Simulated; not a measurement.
# OsF6I, a composed functional: a self-consistent calculation at fixed positions

Program: an electronic-structure code (development build), plane waves with its own PAW datasets. The cell is a known structure type with other elements put in, then strained and with its atoms displaced. It was generated, and needn't be a real material.

## Input

Lengths are in Å, energies in eV and positions fractional. Keys for the starting density, mixing and convergence are left out.

```yaml
crystal:
  lattice:
    - [4.930308, 0.015754, 0.038523]
    - [-0.600594, 4.773171, 0.00677]
    - [-0.580628, -0.67258, 4.916065]
  atoms:
    - { symbol: Os, position: [0.014683, 0.000216, 0.99511] }
    - { symbol: F, position: [0.714963, 0.790685, 0.077559] }
    - { symbol: F, position: [0.075177, 0.682918, 0.791415] }
    - { symbol: F, position: [0.758705, 0.120034, 0.758009] }
    - { symbol: F, position: [0.2741, 0.205706, 0.832603] }
    - { symbol: F, position: [0.931442, 0.286817, 0.210572] }
    - { symbol: F, position: [0.231535, 0.936872, 0.280727] }
    - { symbol: I, position: [0.488427, 0.525797, 0.503894] }
kpoints:
  mp_grid: { grid: [4, 4, 4], shift: [0.0, 0.5, 0.5] }
magnetization:
  spin_polarized: false
scf:
  occupations: { method: fermi_dirac }
  lower_state_search: "off"
hamiltonian:
  pseudopotentials: { kind: paw }
  xc: { exchange: { rpbe: 0.4, slater: 0.6 }, correlation: lda }
basis:
  ecutwfc: 420
```

## Result

- Free energy: -23529.6103 eV per cell, -2941.2013 eV per atom (its zero depends on the PAW datasets)
- Energy extrapolated to zero smearing: -23529.4816 eV per cell
- Valence electrons: 75
- k-points at the start of the run: 32
- Spin: not polarised

Electrons near each atom are the smooth valence density's integral over a sphere (radii in Å: Os 1.40, F 0.96, I 1.40). The spheres may overlap, only waves up to 11 Å⁻¹ are summed, and the values aren't ionic charges.

| Atom | Electrons |
|---|---|
| Os 1 | 16.97 |
| F 2 | 6.77 |
| F 3 | 6.76 |
| F 4 | 6.76 |
| F 5 | 6.74 |
| F 6 | 6.80 |
| F 7 | 6.79 |
| I 8 | 14.89 |

Long-wave Fourier components of the smooth valence density, as its integral over the cell times exp(-iG·r), in electrons:

| h k l | d, Å | Re | Im |
|---|---|---|---|
| 0 0 1 | 4.922 | 9.76 | 3.37 |
| 1 0 0 | 4.855 | 8.80 | -2.32 |
| 0 1 0 | 4.733 | 8.56 | -0.13 |
| 1 0 -1 | 3.695 | 21.9 | 4.04 |
| 0 1 -1 | 3.663 | 19.2 | 0.93 |
| 1 -1 0 | 3.647 | 18.5 | 1.87 |
| 1 0 1 | 3.259 | 22.1 | 2.71 |
| 0 1 1 | 3.206 | 22.9 | -1.45 |
| 1 1 0 | 3.179 | 16.7 | -3.23 |
| 1 -1 1 | 2.942 | 5.03 | -1.05 |
| 1 -1 -1 | 2.918 | 2.56 | -0.31 |
| 1 1 -1 | 2.907 | 9.02 | 2.16 |
| 1 1 1 | 2.484 | -23.7 | -0.01 |
| 0 0 2 | 2.461 | -1.87 | 2.60 |

This state isn't known to be the ground state.
